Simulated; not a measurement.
# Sc2Al3O2C, PBE: a self-consistent calculation at fixed positions

Program: an electronic-structure code (development build), plane waves with its own PAW datasets. The cell is a crystal's, with a point defect. It was generated, and needn't be a real material.

## Input

Lengths are in Å, energies in eV and positions fractional. Keys for the starting density, mixing and convergence are left out.

```yaml
crystal:
  lattice:
    - [1.730472, 2.998029, 0.010512]
    - [-1.654087, 2.953929, 0.036733]
    - [-0.106209, -1.899988, 10.087583]
  atoms:
    - { symbol: Sc, position: [0.020036, 0.993328, 0.018829] }
    - { symbol: Sc, position: [0.523434, 0.573339, 0.523182] }
    - { symbol: Al, position: [0.680533, 0.741335, 0.237826] }
    - { symbol: Al, position: [0.243516, 0.247444, 0.772457] }
    - { symbol: O, position: [0.141386, 0.217457, 0.606244] }
    - { symbol: O, position: [0.752778, 0.787893, 0.403052] }
    - { symbol: Al, position: [0.679971, 0.64292, 0.87708] }
    - { symbol: C, position: [0.36152, 0.425514, 0.174052] }
kpoints:
  mp_grid: { grid: [6, 6, 2], shift: [0.5, 0.0, 0.5] }
magnetization:
  spin_polarized: false
scf:
  occupations: { method: gaussian, width: 0.1474 }
  lower_state_search: "off"
hamiltonian:
  pseudopotentials: { kind: paw }
  xc: pbe
total_charge: 2
basis:
  ecutwfc: 420
```

## Result

- Free energy: -7290.4740 eV per cell, -911.3093 eV per atom (its zero depends on the PAW datasets)
- Energy extrapolated to zero smearing: -7290.4506 eV per cell
- Valence electrons: 45
- k-points at the start of the run: 36
- Spin: not polarised

Electrons near each atom are the smooth valence density's integral over a sphere (radii in Å: Sc 1.40, Al 1.40, O 0.95, C 1.06). The spheres may overlap, only waves up to 11 Å⁻¹ are summed, and the values aren't ionic charges.

| Atom | Electrons |
|---|---|
| Sc 1 | 9.78 |
| Sc 2 | 9.84 |
| Al 3 | 3.30 |
| Al 4 | 3.26 |
| O 5 | 5.81 |
| O 6 | 5.74 |
| Al 7 | 2.80 |
| C 8 | 3.61 |

Long-wave Fourier components of the smooth valence density, as its integral over the cell times exp(-iG·r), in electrons:

| h k l | d, Å | Re | Im |
|---|---|---|---|
| 0 0 1 | 10.101 | -5.15 | -1.11 |
| 0 0 2 | 5.051 | 14.9 | -5.40 |
| 0 0 3 | 3.367 | -0.34 | 1.17 |
| 1 0 0 | 2.959 | 1.16 | -0.27 |
| 1 1 -1 | 2.956 | 1.55 | 5.51 |
| 1 1 0 | 2.928 | 3.50 | -4.85 |
| 1 0 -1 | 2.922 | 5.54 | -4.73 |
| 0 1 0 | 2.901 | 0.32 | 2.27 |
| 0 1 -1 | 2.845 | 4.23 | -2.90 |
| 1 0 1 | 2.763 | 11.8 | -1.60 |
| 1 1 -2 | 2.754 | 11.8 | -0.41 |
| 0 1 1 | 2.736 | 12.6 | -2.58 |
| 1 1 1 | 2.688 | 11.4 | 5.26 |
| 1 0 -2 | 2.676 | 10.1 | 2.91 |

This state isn't known to be the ground state.
